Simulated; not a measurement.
# O4Ti2, a composed functional: a self-consistent calculation at fixed positions

Program: an electronic-structure code (development build), plane waves with its own PAW datasets. The cell is a known structure type with other elements put in, at an estimated volume. It was generated, and needn't be a real material.

## Input

Lengths are in Å, energies in eV and positions fractional. Keys for the starting density, mixing and convergence are left out.

```yaml
crystal:
  lattice:
    - [4.574983, 0.0, 0.0]
    - [0.0, 4.574983, 0.0]
    - [0.0, 0.0, 3.149186]
  atoms:
    - { symbol: O, position: [0.307, 0.307, 0.0] }
    - { symbol: O, position: [0.193, 0.807, 0.5] }
    - { symbol: O, position: [0.693, 0.693, 0.0] }
    - { symbol: O, position: [0.807, 0.193, 0.5] }
    - { symbol: Ti, position: [0.0, 0.0, 0.0], spin: 1.0 }
    - { symbol: Ti, position: [0.5, 0.5, 0.5], spin: 1.0 }
kpoints:
  mp_grid: { grid: [2, 2, 3], shift: [0, 0, 0] }
magnetization:
  spin_polarized: true
scf:
  occupations: { method: fermi_dirac, width: 0.0291 }
hamiltonian:
  pseudopotentials: { kind: paw }
  xc: { exchange: pbe, correlation: pbe, exx: { coeff: 0.058 } }
basis:
  ecutwfc: 420
```

## Result

The hybrid ran on the mesh above. Its free energy and density were then corrected to a 4×4×6 mesh, by adding the change that a PBE run showed between the two meshes.

- Free energy: -7276.7843 eV per cell, -1212.7974 eV per atom (its zero depends on the PAW datasets)
- Valence electrons: 48
- k-points at the start of the run: 6
- Spin: collinear, with every site's spin moment under 0.01 μB

Electrons near each atom are the smooth valence density's integral over a sphere (radii in Å: O 0.95, Ti 1.40). The spheres may overlap, only waves up to 11 Å⁻¹ are summed, and the values aren't ionic charges.

| Atom | Electrons |
|---|---|
| O 1 | 5.73 |
| O 2 | 5.73 |
| O 3 | 5.73 |
| O 4 | 5.73 |
| Ti 5 | 11.52 |
| Ti 6 | 11.52 |

Long-wave Fourier components of the smooth valence density, as its integral over the cell times exp(-iG·r), in electrons:

| h k l | d, Å | Re | Im |
|---|---|---|---|
| 1 1 0 | 3.235 | 17.2 | 0.00 |
| 1 -1 0 | 3.235 | 17.2 | 0.00 |
| 0 1 1 | 2.594 | 6.87 | 0.00 |
| 0 1 -1 | 2.594 | 6.87 | 0.00 |
| 1 0 1 | 2.594 | 6.87 | 0.00 |
| 1 0 -1 | 2.594 | 6.87 | 0.00 |
| 0 2 0 | 2.288 | 0.42 | 0.00 |
| 2 0 0 | 2.288 | 0.42 | 0.00 |
| 1 1 1 | 2.256 | -12.5 | 0.00 |
| 1 1 -1 | 2.256 | -12.5 | 0.00 |
| 1 -1 1 | 2.256 | 12.5 | 0.00 |
| 1 -1 -1 | 2.256 | 12.5 | 0.00 |
| 1 2 0 | 2.046 | 7.67 | 0.00 |
| 1 -2 0 | 2.046 | -7.67 | 0.00 |

This state isn't known to be the ground state.
